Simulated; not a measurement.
# PbCu6O8Ag, PBE: a self-consistent calculation at fixed positions

Program: an electronic-structure code (development build), plane waves with its own PAW datasets. The cell is a crystal's, with a point defect. It was generated, and needn't be a real material.

## Input

Lengths are in Å, energies in eV and positions fractional. Keys for the starting density, mixing and convergence are left out.

```yaml
crystal:
  lattice:
    - [-0.156919, 4.394769, 4.783199]
    - [4.405126, -0.169677, 4.795957]
    - [4.314214, 4.316615, -0.078765]
  atoms:
    - { symbol: Pb, position: [0.996831, 0.010169, 0.995045] }
    - { symbol: Cu, position: [0.472416, 0.024973, 0.016365], spin: -1.0 }
    - { symbol: Cu, position: [0.501693, 0.991262, 0.509321], spin: 1.0 }
    - { symbol: Cu, position: [0.997218, 0.490352, 0.487846], spin: 1.0 }
    - { symbol: Cu, position: [0.013743, 0.499552, 0.999944], spin: 1.0 }
    - { symbol: Cu, position: [0.501856, 0.513268, 0.990421], spin: -1.0 }
    - { symbol: Cu, position: [0.982115, 0.006665, 0.496858], spin: 1.0 }
    - { symbol: O, position: [0.24357, 0.282198, 0.237311] }
    - { symbol: O, position: [0.748439, 0.740928, 0.747567] }
    - { symbol: O, position: [0.740769, 0.26955, 0.246375] }
    - { symbol: O, position: [0.262874, 0.749903, 0.244968] }
    - { symbol: O, position: [0.232722, 0.773897, 0.745688] }
    - { symbol: O, position: [0.741709, 0.250054, 0.744092] }
    - { symbol: O, position: [0.244602, 0.249148, 0.766851] }
    - { symbol: O, position: [0.763661, 0.742162, 0.257171] }
    - { symbol: Ag, position: [0.460689, 0.595727, 0.484356] }
kpoints:
  mp_grid: { grid: [4, 4, 4], shift: [0.5, 0.5, 0.0] }
magnetization:
  spin_polarized: true
scf:
  occupations: { method: fermi_dirac }
hamiltonian:
  pseudopotentials: { kind: paw }
  xc: pbe
total_charge: 2
basis:
  ecutwfc: 420
```

## Result

- Free energy: -63792.3388 eV per cell, -3987.0212 eV per atom (its zero depends on the PAW datasets)
- Energy extrapolated to zero smearing: -63792.1025 eV per cell
- Valence electrons: 193
- k-points at the start of the run: 32
- Spin: collinear, with every site's spin moment under 0.01 μB

Electrons near each atom are the smooth valence density's integral over a sphere (radii in Å: Pb 1.40, Cu 1.40, O 0.95, Ag 1.40). The spheres may overlap, only waves up to 11 Å⁻¹ are summed, and the values aren't ionic charges.

| Atom | Electrons |
|---|---|
| Pb 1 | 11.97 |
| Cu 2 | 18.10 |
| Cu 3 | 18.06 |
| Cu 4 | 18.21 |
| Cu 5 | 18.18 |
| Cu 6 | 18.12 |
| Cu 7 | 18.13 |
| O 8 | 5.47 |
| O 9 | 5.39 |
| O 10 | 5.44 |
| O 11 | 5.54 |
| O 12 | 5.57 |
| O 13 | 5.44 |
| O 14 | 5.45 |
| O 15 | 5.49 |
| Ag 16 | 18.21 |

Long-wave Fourier components of the smooth valence density, as its integral over the cell times exp(-iG·r), in electrons:

| h k l | d, Å | Re | Im |
|---|---|---|---|
| 0 1 0 | 5.375 | -4.18 | 6.47 |
| 1 0 0 | 5.356 | -4.43 | -5.54 |
| 0 0 1 | 5.216 | -4.73 | -2.61 |
| 1 1 1 | 5.102 | -4.81 | 7.02 |
| 1 1 0 | 4.828 | -8.20 | -7.52 |
| 1 0 1 | 4.435 | -8.31 | -3.43 |
| 0 1 1 | 4.433 | -10.1 | -7.68 |
| 0 1 -1 | 3.300 | -11.8 | -12.3 |
| 1 0 -1 | 3.290 | -8.07 | -3.87 |
| 1 2 1 | 3.241 | -12.5 | -8.23 |
| 2 1 1 | 3.233 | -8.30 | 5.97 |
| 1 -1 0 | 3.227 | -12.4 | 10.5 |
| 1 1 2 | 3.051 | -8.45 | 0.39 |
| 1 2 0 | 2.885 | 2.83 | 13.2 |

This state isn't known to be the ground state.
